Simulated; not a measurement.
# Se2, PBE: a self-consistent calculation at fixed positions

Program: an electronic-structure code (development build), plane waves with its own PAW datasets. The system is an isolated atom, molecule or cluster in a periodic box.

## Input

Lengths are in Å, energies in eV and positions fractional. Keys for the starting density, mixing and convergence are left out.

```yaml
crystal:
  lattice:
    - [10.561519, 0.0, 0.0]
    - [0.0, 10.5196, 0.0]
    - [0.0, 0.0, 9.886208]
  atoms:
    - { symbol: Se, position: [0.47277, 0.76427, 0.305987] }
    - { symbol: Se, position: [0.316038, 0.86433, 0.038893] }
kpoints:
  mp_grid: { grid: [1, 1, 1], shift: [0.0, 0.0, 0.0] }
magnetization:
  spin_polarized: false
scf:
  occupations: { method: fermi_dirac }
  lower_state_search: "off"
hamiltonian:
  pseudopotentials: { kind: paw }
  xc: pbe
basis:
  ecutwfc: 420
```

## Result

- Free energy: -10933.5399 eV per cell, -5466.7699 eV per atom (its zero depends on the PAW datasets)
- Energy extrapolated to zero smearing: -10933.3870 eV per cell
- Valence electrons: 32
- k-points at the start of the run: 1
- Spin: not polarised

Electrons near each atom are the smooth valence density's integral over a sphere (radii in Å: Se 1.40). The spheres may overlap, only waves up to 11 Å⁻¹ are summed, and the values aren't ionic charges.

| Atom | Electrons |
|---|---|
| Se 1 | 14.42 |
| Se 2 | 14.42 |

Long-wave Fourier components of the smooth valence density, as its integral over the cell times exp(-iG·r), in electrons:

| h k l | d, Å | Re | Im |
|---|---|---|---|
| 1 0 0 | 10.562 | -21.4 | -16.7 |
| 0 1 0 | 10.520 | 11.5 | 26.9 |
| 0 0 1 | 9.886 | 9.62 | -18.1 |
| 1 1 0 | 7.453 | 7.46 | -28.1 |
| 1 -1 0 | 7.453 | -18.0 | 9.91 |
| 1 0 1 | 7.218 | -6.52 | 2.91 |
| 1 0 -1 | 7.218 | 4.85 | -27.2 |
| 0 1 1 | 7.204 | 25.4 | 2.12 |
| 0 1 -1 | 7.204 | -7.58 | 9.39 |
| 1 1 1 | 5.951 | -11.0 | -10.2 |
| 1 1 -1 | 5.951 | 21.8 | -5.06 |
| 1 -1 1 | 5.951 | -0.03 | -1.98 |
| 1 -1 -1 | 5.951 | -23.7 | -15.5 |
| 2 0 0 | 5.281 | 3.70 | 14.9 |

This state isn't known to be the ground state.
